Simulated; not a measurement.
# Cd3ZnCe4, a composed functional: a self-consistent calculation at fixed positions

Program: an electronic-structure code (development build), plane waves with its own PAW datasets. The cell is a crystal's, with a point defect. It was generated, and needn't be a real material.

## Input

Lengths are in Å, energies in eV and positions fractional. Keys for the starting density, mixing and convergence are left out.

```yaml
crystal:
  lattice:
    - [3.75552, 3.81877, -3.795676]
    - [-3.854381, 3.906123, 3.784168]
    - [3.731013, -0.055184, 3.715985]
  atoms:
    - { symbol: Cd, position: [0.021882, 0.919691, 0.988725] }
    - { symbol: Cd, position: [0.553557, 0.509964, 0.05295] }
    - { symbol: Cd, position: [0.810737, 0.281008, 0.458956] }
    - { symbol: Zn, position: [0.252343, 0.779661, 0.528519] }
    - { symbol: Ce, position: [0.214874, 0.242485, 0.470846] }
    - { symbol: Ce, position: [0.762273, 0.712076, 0.527603] }
    - { symbol: Ce, position: [0.527766, 0.959612, 0.998807] }
    - { symbol: Ce, position: [0.077382, 0.477618, 0.978481] }
kpoints:
  mp_grid: { grid: [3, 3, 4], shift: [0.5, 0.0, 0.0] }
magnetization:
  spin_polarized: false
scf:
  occupations: { method: fermi_dirac, width: 0.0333 }
  lower_state_search: "off"
hamiltonian:
  pseudopotentials: { kind: paw }
  xc: { exchange: { pbe: 0.28, rpw86: 0.72 }, correlation: vwn5 }
basis:
  ecutwfc: 420
```

## Result

- Free energy: -55139.0370 eV per cell, -6892.3796 eV per atom (its zero depends on the PAW datasets)
- Energy extrapolated to zero smearing: -55138.9798 eV per cell
- Valence electrons: 120
- k-points at the start of the run: 19
- Spin: not polarised

Electrons near each atom are the smooth valence density's integral over a sphere (radii in Å: Cd 1.40, Zn 1.40, Ce 1.40). The spheres may overlap, only waves up to 11 Å⁻¹ are summed, and the values aren't ionic charges.

| Atom | Electrons |
|---|---|
| Cd 1 | 18.94 |
| Cd 2 | 18.97 |
| Cd 3 | 18.99 |
| Zn 4 | 11.26 |
| Ce 5 | 9.45 |
| Ce 6 | 9.42 |
| Ce 7 | 9.36 |
| Ce 8 | 9.44 |

Long-wave Fourier components of the smooth valence density, as its integral over the cell times exp(-iG·r), in electrons:

| h k l | d, Å | Re | Im |
|---|---|---|---|
| 0 1 0 | 6.318 | -5.72 | 3.69 |
| 1 0 0 | 6.223 | 9.27 | 6.75 |
| 1 -1 0 | 5.370 | 5.06 | -6.25 |
| 0 0 1 | 5.265 | 6.74 | -5.87 |
| 0 1 -1 | 4.083 | 9.53 | 9.17 |
| 1 0 -1 | 4.048 | -12.2 | -9.09 |
| 0 1 1 | 4.008 | -6.94 | 21.2 |
| 1 0 1 | 3.991 | -1.36 | 1.05 |
| 1 1 0 | 3.861 | 26.2 | -12.0 |
| 1 -1 1 | 3.767 | 27.8 | -9.80 |
| 1 -1 -1 | 3.752 | 27.1 | -4.54 |
| 1 -2 0 | 3.268 | -14.9 | -15.6 |
| 2 -1 0 | 3.228 | -4.59 | -3.32 |
| 0 2 0 | 3.159 | 0.00 | 19.6 |

This state isn't known to be the ground state.
